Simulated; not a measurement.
# SrCoHGa, r2SCAN: a self-consistent calculation at fixed positions

Program: an electronic-structure code (development build), plane waves with its own PAW datasets. The cell is a known structure type with other elements put in, then strained and with its atoms displaced. It was generated, and needn't be a real material.

## Input

Lengths are in Å, energies in eV and positions fractional. Keys for the starting density, mixing and convergence are left out.

```yaml
crystal:
  lattice:
    - [4.269826, -0.041755, -0.048589]
    - [-2.171074, 3.705659, -0.036026]
    - [-0.056266, -0.080657, 4.857805]
  atoms:
    - { symbol: Sr, position: [0.045848, 0.027843, 0.036799] }
    - { symbol: Co, position: [0.337695, 0.718375, 0.48758] }
    - { symbol: H, position: [0.651009, 0.366911, 0.9046] }
    - { symbol: Ga, position: [0.678061, 0.342849, 0.624138] }
kpoints:
  mp_grid: { grid: [5, 5, 4], shift: [0.5, 0.0, 0.5] }
magnetization:
  spin_polarized: false
scf:
  occupations: { method: fermi_dirac, width: 0.0281 }
  lower_state_search: "off"
hamiltonian:
  pseudopotentials: { kind: paw }
  xc: r2scan
basis:
  ecutwfc: 500
```

## Result

- Free energy: -12491.4779 eV per cell, -3122.8695 eV per atom (its zero depends on the PAW datasets)
- Energy extrapolated to zero smearing: -12491.4765 eV per cell
- Valence electrons: 41
- k-points at the start of the run: 50
- Spin: not polarised

Electrons near each atom are the smooth valence density's integral over a sphere (radii in Å: Sr 1.40, Co 1.39, H 0.66, Ga 1.40). The spheres may overlap, only waves up to 11 Å⁻¹ are summed, and the values aren't ionic charges.

| Atom | Electrons |
|---|---|
| Sr 1 | 8.03 |
| Co 2 | 16.41 |
| H 3 | 0.82 |
| Ga 4 | 12.51 |

Long-wave Fourier components of the smooth valence density, as its integral over the cell times exp(-iG·r), in electrons:

| h k l | d, Å | Re | Im |
|---|---|---|---|
| 0 0 1 | 4.855 | -15.5 | 5.57 |
| 1 -1 0 | 3.726 | -9.82 | -0.73 |
| 0 1 0 | 3.683 | -3.17 | 3.59 |
| 1 0 0 | 3.661 | -6.65 | -3.71 |
| 0 1 -1 | 2.982 | 3.59 | -3.53 |
| 1 0 -1 | 2.976 | 20.4 | 7.60 |
| 1 -1 -1 | 2.961 | 10.3 | -0.44 |
| 1 -1 1 | 2.950 | 23.0 | -7.67 |
| 0 1 1 | 2.888 | 16.0 | -12.5 |
| 1 0 1 | 2.873 | 5.90 | 0.67 |
| 0 0 2 | 2.427 | 14.4 | -7.25 |
| 1 -2 0 | 2.147 | 18.8 | 6.77 |
| 2 -1 0 | 2.134 | 20.1 | 1.30 |
| 1 1 0 | 2.110 | 19.5 | -5.66 |

This state isn't known to be the ground state.
